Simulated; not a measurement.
# Ag4Na2, PBE: a self-consistent calculation at fixed positions

Program: an electronic-structure code (development build), plane waves with its own PAW datasets. The cell is strained, with displaced atoms. It was generated, and needn't be a real material.

## Input

Lengths are in Å, energies in eV and positions fractional. Keys for the starting density, mixing and convergence are left out.

```yaml
crystal:
  lattice:
    - [-0.058419, 4.094901, 3.979127]
    - [3.954167, -0.046369, 3.967077]
    - [3.875309, 4.003994, 0.032489]
  atoms:
    - { symbol: Ag, position: [0.625186, 0.624226, 0.63712] }
    - { symbol: Ag, position: [0.124333, 0.63291, 0.623496] }
    - { symbol: Ag, position: [0.624584, 0.63365, 0.106338] }
    - { symbol: Ag, position: [0.631119, 0.112116, 0.63347] }
    - { symbol: Na, position: [0.986682, 0.999522, 0.999965] }
    - { symbol: Na, position: [0.249298, 0.256088, 0.240676] }
kpoints:
  mp_grid: { grid: [4, 4, 4], shift: [0.0, 0.0, 0.5] }
magnetization:
  spin_polarized: false
scf:
  occupations: { method: fermi_dirac }
  lower_state_search: "off"
hamiltonian:
  pseudopotentials: { kind: paw }
  xc: pbe
basis:
  ecutwfc: 420
```

## Result

- Free energy: -33335.4914 eV per cell, -5555.9152 eV per atom (its zero depends on the PAW datasets)
- Energy extrapolated to zero smearing: -33335.4628 eV per cell
- Valence electrons: 94
- k-points at the start of the run: 32
- Spin: not polarised

Electrons near each atom are the smooth valence density's integral over a sphere (radii in Å: Ag 1.40, Na 1.40). The spheres may overlap, only waves up to 11 Å⁻¹ are summed, and the values aren't ionic charges.

| Atom | Electrons |
|---|---|
| Ag 1 | 18.10 |
| Ag 2 | 18.07 |
| Ag 3 | 18.11 |
| Ag 4 | 18.08 |
| Na 5 | 8.28 |
| Na 6 | 8.27 |

Long-wave Fourier components of the smooth valence density, as its integral over the cell times exp(-iG·r), in electrons:

| h k l | d, Å | Re | Im |
|---|---|---|---|
| 1 0 0 | 4.668 | -14.3 | 15.9 |
| 0 1 0 | 4.650 | -13.0 | 16.8 |
| 1 1 1 | 4.579 | -13.9 | -15.0 |
| 0 0 1 | 4.530 | -11.5 | 17.3 |
| 1 0 1 | 4.071 | -4.56 | 0.15 |
| 1 1 0 | 3.957 | -0.68 | 0.89 |
| 0 1 1 | 3.942 | -3.00 | -0.12 |
| 1 -1 0 | 2.882 | 13.1 | 2.23 |
| 2 1 1 | 2.853 | 12.9 | 2.80 |
| 0 1 -1 | 2.821 | 13.2 | 0.10 |
| 1 2 1 | 2.800 | 12.9 | -0.43 |
| 1 0 -1 | 2.785 | 12.9 | 2.68 |
| 1 1 2 | 2.785 | 13.1 | -0.39 |
| 2 0 1 | 2.471 | 23.0 | 19.8 |

This state isn't known to be the ground state.
